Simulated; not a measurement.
# SiCaO4Li2, a composed functional: a self-consistent calculation at fixed positions

Program: an electronic-structure code (development build), plane waves with its own PAW datasets. The cell is strained, with displaced atoms. It was generated, and needn't be a real material.

## Input

Lengths are in Å, energies in eV and positions fractional. Keys for the starting density, mixing and convergence are left out.

```yaml
crystal:
  lattice:
    - [-2.610023, 2.396582, 3.25284]
    - [2.464054, -2.445379, 3.177227]
    - [2.641288, 2.476645, -3.29081]
  atoms:
    - { symbol: Si, position: [0.989913, 0.008507, 0.00985] }
    - { symbol: Ca, position: [0.517622, 0.504657, 0.00358] }
    - { symbol: O, position: [0.292577, 0.329296, 0.312413] }
    - { symbol: O, position: [0.673295, 0.060216, 0.005581] }
    - { symbol: O, position: [0.973443, 0.952356, 0.65165] }
    - { symbol: O, position: [0.064321, 0.675836, 0.998704] }
    - { symbol: Li, position: [0.757904, 0.265328, 0.521797] }
    - { symbol: Li, position: [0.251626, 0.754751, 0.493236] }
kpoints:
  mp_grid: { grid: [5, 5, 5], shift: [0.0, 0.0, 0.5] }
magnetization:
  spin_polarized: false
scf:
  occupations: { method: fermi_dirac }
  lower_state_search: "off"
hamiltonian:
  pseudopotentials: { kind: paw }
  xc: { exchange: r2scan, correlation: pbe }
basis:
  ecutwfc: 500
```

## Result

- Free energy: -5157.0352 eV per cell, -644.6294 eV per atom (its zero depends on the PAW datasets)
- Energy extrapolated to zero smearing: -5157.0352 eV per cell
- Valence electrons: 44
- k-points at the start of the run: 63
- Spin: not polarised

Electrons near each atom are the smooth valence density's integral over a sphere (radii in Å: Si 1.40, Ca 1.40, O 0.95, Li 1.40). The spheres may overlap, only waves up to 11 Å⁻¹ are summed, and the values aren't ionic charges.

| Atom | Electrons |
|---|---|
| Si 1 | 8.78 |
| Ca 2 | 8.49 |
| O 3 | 6.05 |
| O 4 | 5.97 |
| O 5 | 5.92 |
| O 6 | 5.92 |
| Li 7 | 3.58 |
| Li 8 | 3.94 |

Long-wave Fourier components of the smooth valence density, as the integral over the cell of the density times exp(-iG·r), in electrons:

| h k l | d, Å | Re | Im |
|---|---|---|---|
| 1 0 -1 | 4.085 | 0.37 | -0.84 |
| 0 1 0 | 3.911 | -0.24 | -0.17 |
| 0 1 -1 | 3.911 | 0.86 | -2.59 |
| 1 0 0 | 3.855 | 1.21 | -0.80 |
| 0 0 1 | 3.545 | 8.94 | -0.76 |
| 1 -1 0 | 3.502 | 5.85 | 0.04 |
| 1 1 -1 | 3.212 | -0.37 | -0.18 |
| 1 -1 -1 | 2.551 | -2.77 | 0.38 |
| 1 -1 1 | 2.436 | 0.08 | -0.85 |
| 1 1 -2 | 2.432 | 8.71 | 10.3 |
| 2 0 -1 | 2.391 | 7.14 | -14.5 |
| 0 2 -1 | 2.344 | 6.46 | -12.9 |
| 1 1 0 | 2.332 | 7.99 | 10.8 |
| 1 0 -2 | 2.173 | -6.38 | 7.96 |

This state isn't known to be the ground state.
